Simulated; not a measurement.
# Cu2F4, PBE: a self-consistent calculation at fixed positions

Program: an electronic-structure code (development build), plane waves with its own PAW datasets. The cell is a known structure type with other elements put in, at an estimated volume. It was generated, and needn't be a real material.

## Input

Lengths are in Å, energies in eV and positions fractional. Keys for the starting density, mixing and convergence are left out.

```yaml
crystal:
  lattice:
    - [4.88639037, 0.0, 0.0]
    - [0.0, 4.88639037, 0.0]
    - [0.0, 0.0, 3.2120769]
  atoms:
    - { symbol: Cu, position: [0.0, 0.0, 0.0], spin: 1.0 }
    - { symbol: Cu, position: [0.5, 0.5, 0.5], spin: 1.0 }
    - { symbol: F, position: [0.304, 0.304, 0.0] }
    - { symbol: F, position: [0.696, 0.696, 0.0] }
    - { symbol: F, position: [0.804, 0.196, 0.5] }
    - { symbol: F, position: [0.196, 0.804, 0.5] }
kpoints:
  mp_grid: { grid: [4, 4, 6], shift: [0.0, 0.0, 0.0] }
magnetization:
  spin_polarized: true
scf:
  occupations: { method: fermi_dirac }
hamiltonian:
  pseudopotentials: { kind: paw }
  xc: pbe
basis:
  ecutwfc: 420
```

## Result

- Free energy: -16481.5869 eV per cell, -2746.9312 eV per atom (its zero depends on the PAW datasets)
- Energy extrapolated to zero smearing: -16481.5366 eV per cell
- Valence electrons: 66
- k-points at the start of the run: 24
- Spin: collinear
- Total spin moment of the cell: about 2.0 μB

Electrons near each atom are the smooth valence density's integral over a sphere (radii in Å: Cu 1.40, F 0.96). The spheres may overlap, only waves up to 11 Å⁻¹ are summed, and the values aren't ionic charges. The spin moments are the program's own, from other spheres that don't overlap.

| Atom | Electrons | Spin moment, μB |
|---|---|---|
| Cu 1 | 18.27 | 0.73 |
| Cu 2 | 18.27 | 0.73 |
| F 3 | 6.68 | 0.13 |
| F 4 | 6.68 | 0.13 |
| F 5 | 6.68 | 0.13 |
| F 6 | 6.68 | 0.13 |

Long-wave Fourier components of the smooth valence density, as its integral over the cell times exp(-iG·r), in electrons:

| h k l | d, Å | Re | Im |
|---|---|---|---|
| 1 1 0 | 3.455 | 32.8 | 0.00 |
| 1 -1 0 | 3.455 | 32.8 | 0.00 |
| 0 1 1 | 2.684 | 20.5 | 0.00 |
| 0 1 -1 | 2.684 | 20.5 | 0.00 |
| 1 0 1 | 2.684 | 20.5 | 0.00 |
| 1 0 -1 | 2.684 | 20.5 | 0.00 |
| 0 2 0 | 2.443 | 11.2 | 0.00 |
| 2 0 0 | 2.443 | 11.2 | 0.00 |
| 1 1 1 | 2.353 | -16.5 | 0.00 |
| 1 1 -1 | 2.353 | -16.5 | 0.00 |
| 1 -1 1 | 2.353 | 16.5 | 0.00 |
| 1 -1 -1 | 2.353 | 16.5 | 0.00 |
| 1 2 0 | 2.185 | 10.3 | 0.00 |
| 1 -2 0 | 2.185 | -10.3 | 0.00 |

This state isn't known to be the ground state.
